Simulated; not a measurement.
# TbO4BrBi2, r2SCAN: a self-consistent calculation at fixed positions

Program: an electronic-structure code (development build), plane waves with its own PAW datasets. The cell is strained, with displaced atoms. It was generated, and needn't be a real material.

## Input

Lengths are in Å, energies in eV and positions fractional. Keys for the starting density, mixing and convergence are left out.

```yaml
crystal:
  lattice:
    - [3.801546, -0.018818, 0.006609]
    - [-0.018818, 3.827072, 0.010248]
    - [0.015597, 0.024185, 8.875437]
  atoms:
    - { symbol: Tb, position: [0.992874, 0.006528, 0.0054] }
    - { symbol: O, position: [0.528624, 0.015321, 0.853425] }
    - { symbol: O, position: [0.996461, 0.504676, 0.836411] }
    - { symbol: O, position: [0.518297, 0.017401, 0.153656] }
    - { symbol: O, position: [0.007047, 0.475376, 0.154608] }
    - { symbol: Br, position: [0.988881, 0.038831, 0.502842] }
    - { symbol: Bi, position: [0.500445, 0.517896, 0.724363] }
    - { symbol: Bi, position: [0.476213, 0.50317, 0.268724] }
kpoints:
  mp_grid: { grid: [5, 5, 2], shift: [0.5, 0.0, 0.0] }
magnetization:
  spin_polarized: false
scf:
  occupations: { method: cold, width: 0.1786 }
hamiltonian:
  pseudopotentials: { kind: paw }
  xc: r2scan
basis:
  ecutwfc: 500
```

## Result

- Free energy: -39846.4358 eV per cell, -4980.8045 eV per atom (its zero depends on the PAW datasets)
- Energy extrapolated to zero smearing: -39846.4358 eV per cell
- Valence electrons: 80
- k-points at the start of the run: 26
- Spin: not polarised

Electrons near each atom are the smooth valence density's integral over a sphere (radii in Å: Tb 1.40, O 0.95, Br 1.40, Bi 1.40). The spheres may overlap, only waves up to 11 Å⁻¹ are summed, and the values aren't ionic charges.

| Atom | Electrons |
|---|---|
| Tb 1 | 16.95 |
| O 2 | 5.76 |
| O 3 | 5.78 |
| O 4 | 5.81 |
| O 5 | 5.82 |
| Br 6 | 6.14 |
| Bi 7 | 12.82 |
| Bi 8 | 12.89 |

Long-wave Fourier components of the smooth valence density, as its integral over the cell times exp(-iG·r), in electrons:

| h k l | d, Å | Re | Im |
|---|---|---|---|
| 0 0 1 | 8.875 | 20.6 | -0.51 |
| 0 0 2 | 4.438 | -8.94 | -2.11 |
| 0 1 0 | 3.827 | -1.64 | -1.96 |
| 1 0 0 | 3.801 | -1.38 | 0.89 |
| 0 1 1 | 3.521 | 10.8 | -1.38 |
| 0 1 -1 | 3.507 | 14.1 | -0.19 |
| 1 0 1 | 3.499 | 9.61 | 1.17 |
| 1 0 -1 | 3.490 | 13.3 | 1.33 |
| 0 0 3 | 2.958 | -2.50 | -0.78 |
| 0 1 2 | 2.906 | 28.7 | -1.56 |
| 1 0 2 | 2.892 | 27.1 | 0.86 |
| 0 1 -2 | 2.890 | 29.8 | -1.64 |
| 1 0 -2 | 2.882 | 27.5 | 1.85 |
| 1 -1 0 | 2.710 | 9.82 | 4.61 |

This state isn't known to be the ground state.
